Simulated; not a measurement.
# Nd2B4Ru6, a composed functional: a self-consistent calculation at fixed positions

Program: an electronic-structure code (development build), plane waves with its own PAW datasets. The cell is disordered. It was generated, and needn't be a real material.

## Input

Lengths are in Å, energies in eV and positions fractional. Keys for the starting density, mixing and convergence are left out.

```yaml
crystal:
  lattice:
    - [6.735369, 1.517756, -0.259769]
    - [0.020614, 5.634315, -0.765063]
    - [0.550389, -0.144016, 4.774162]
  atoms:
    - { symbol: Nd, position: [0.034483, 0.055405, 0.758952] }
    - { symbol: Nd, position: [0.245334, 0.333801, 0.372779] }
    - { symbol: B, position: [0.976325, 0.984224, 0.248459] }
    - { symbol: B, position: [0.786027, 0.308515, 0.509523] }
    - { symbol: B, position: [0.443526, 0.158899, 0.735628] }
    - { symbol: B, position: [0.583851, 0.391325, 0.795283] }
    - { symbol: Ru, position: [0.860283, 0.643545, 0.71313] }
    - { symbol: Ru, position: [0.480844, 0.780392, 0.776902] }
    - { symbol: Ru, position: [0.191468, 0.609254, 0.938149] }
    - { symbol: Ru, position: [0.482012, 0.658977, 0.25232] }
    - { symbol: Ru, position: [0.659743, 0.003609, 0.345207] }
    - { symbol: Ru, position: [0.86101, 0.507449, 0.185722] }
kpoints:
  mp_grid: { grid: [3, 4, 4], shift: [0.0, 0.0, 0.0] }
magnetization:
  spin_polarized: false
scf:
  occupations: { method: fermi_dirac }
  lower_state_search: "off"
hamiltonian:
  pseudopotentials: { kind: paw }
  xc:
    exchange: { pbe: { weight: 1.0, kappa: 0.798, mu: 0.101 } }
    correlation: lyp
basis:
  ecutwfc: 420
```

## Result

- Free energy: -49708.1955 eV per cell, -4142.3496 eV per atom (its zero depends on the PAW datasets)
- Energy extrapolated to zero smearing: -49707.6639 eV per cell
- Valence electrons: 136
- k-points at the start of the run: 26
- Spin: not polarised

Electrons near each atom are the smooth valence density's integral over a sphere (radii in Å: Nd 1.40, B 1.15, Ru 1.40). The spheres may overlap, only waves up to 11 Å⁻¹ are summed, and the values aren't ionic charges.

| Atom | Electrons |
|---|---|
| Nd 1 | 11.83 |
| Nd 2 | 11.79 |
| B 3 | 2.65 |
| B 4 | 3.03 |
| B 5 | 2.84 |
| B 6 | 2.84 |
| Ru 7 | 15.37 |
| Ru 8 | 15.47 |
| Ru 9 | 15.30 |
| Ru 10 | 15.33 |
| Ru 11 | 15.23 |
| Ru 12 | 15.35 |

Long-wave Fourier components of the smooth valence density, as its integral over the cell times exp(-iG·r), in electrons:

| h k l | d, Å | Re | Im |
|---|---|---|---|
| 1 0 0 | 6.690 | -2.29 | 6.36 |
| 0 1 0 | 5.445 | -18.0 | 25.8 |
| 1 1 0 | 4.831 | -13.1 | -8.40 |
| 0 0 1 | 4.716 | 0.58 | -0.20 |
| 1 0 1 | 4.068 | 14.2 | 0.46 |
| 0 1 -1 | 3.940 | -1.40 | 5.50 |
| 1 -1 0 | 3.798 | -3.75 | 18.0 |
| 1 0 -1 | 3.671 | -1.04 | -19.8 |
| 1 1 -1 | 3.526 | 5.70 | -7.20 |
| 2 0 0 | 3.345 | 5.93 | 6.27 |
| 0 1 1 | 3.279 | -23.4 | 18.5 |
| 1 -1 1 | 3.277 | 0.98 | 0.58 |
| 1 1 1 | 3.241 | 13.5 | 1.76 |
| 2 1 0 | 3.217 | 3.31 | -6.10 |

This state isn't known to be the ground state.
